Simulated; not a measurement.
# Co3YbB2, PBE: a self-consistent calculation at fixed positions

Program: an electronic-structure code (development build), plane waves with its own PAW datasets. The cell is a slab in vacuum. It was generated, and needn't be a real material.

## Input

Lengths are in Å, energies in eV and positions fractional. Keys for the starting density, mixing and convergence are left out.

```yaml
crystal:
  lattice:
    - [6.070938, 0.0, 0.0]
    - [-2.297551, 4.592946, 0.0]
    - [0.0, 0.0, 10.447374]
  atoms:
    - { symbol: Co, position: [0.738855, 0.099327, 0.225462] }
    - { symbol: Co, position: [0.821577, 0.659999, 0.185025] }
    - { symbol: Co, position: [0.069818, 0.5554, 0.089945] }
    - { symbol: Yb, position: [0.272593, 0.12838, 0.194898] }
    - { symbol: B, position: [0.442405, 0.744614, 0.117418] }
    - { symbol: B, position: [0.753161, 0.396101, 0.061688] }
kpoints:
  mp_grid: { grid: [4, 4, 1], shift: [0.0, 0.0, 0.0] }
magnetization:
  spin_polarized: false
scf:
  occupations: { method: fermi_dirac }
  lower_state_search: "off"
hamiltonian:
  pseudopotentials: { kind: paw }
  xc: pbe
basis:
  ecutwfc: 420
```

## Result

- Free energy: -29476.9383 eV per cell, -4912.8231 eV per atom (its zero depends on the PAW datasets)
- Energy extrapolated to zero smearing: -29476.7093 eV per cell
- Valence electrons: 81
- k-points at the start of the run: 10
- Spin: not polarised

Electrons near each atom are the smooth valence density's integral over a sphere (radii in Å: Co 1.39, Yb 1.40, B 1.15). The spheres may overlap, only waves up to 11 Å⁻¹ are summed, and the values aren't ionic charges.

| Atom | Electrons |
|---|---|
| Co 1 | 16.38 |
| Co 2 | 17.07 |
| Co 3 | 17.24 |
| Yb 4 | 21.99 |
| B 5 | 2.36 |
| B 6 | 3.14 |

Long-wave Fourier components of the smooth valence density, as its integral over the cell times exp(-iG·r), in electrons:

| h k l | d, Å | Re | Im |
|---|---|---|---|
| 0 0 1 | 10.447 | 35.6 | -64.9 |
| 1 0 0 | 5.429 | 14.4 | 3.72 |
| 0 0 2 | 5.224 | -32.5 | -46.7 |
| 1 0 1 | 4.818 | 16.7 | -11.2 |
| 1 0 -1 | 4.818 | 6.12 | 5.15 |
| 1 -1 0 | 4.691 | -6.34 | -15.2 |
| 0 1 0 | 4.593 | 2.03 | -4.40 |
| 1 -1 1 | 4.279 | -21.4 | -7.62 |
| 1 -1 -1 | 4.279 | 5.08 | -7.01 |
| 0 1 1 | 4.205 | -16.2 | -5.65 |
| 0 1 -1 | 4.205 | -3.02 | 12.3 |
| 1 0 2 | 3.764 | 0.98 | -21.1 |
| 1 0 -2 | 3.764 | 7.13 | 3.35 |
| 1 -1 2 | 3.490 | -24.0 | 12.4 |

This state isn't known to be the ground state.
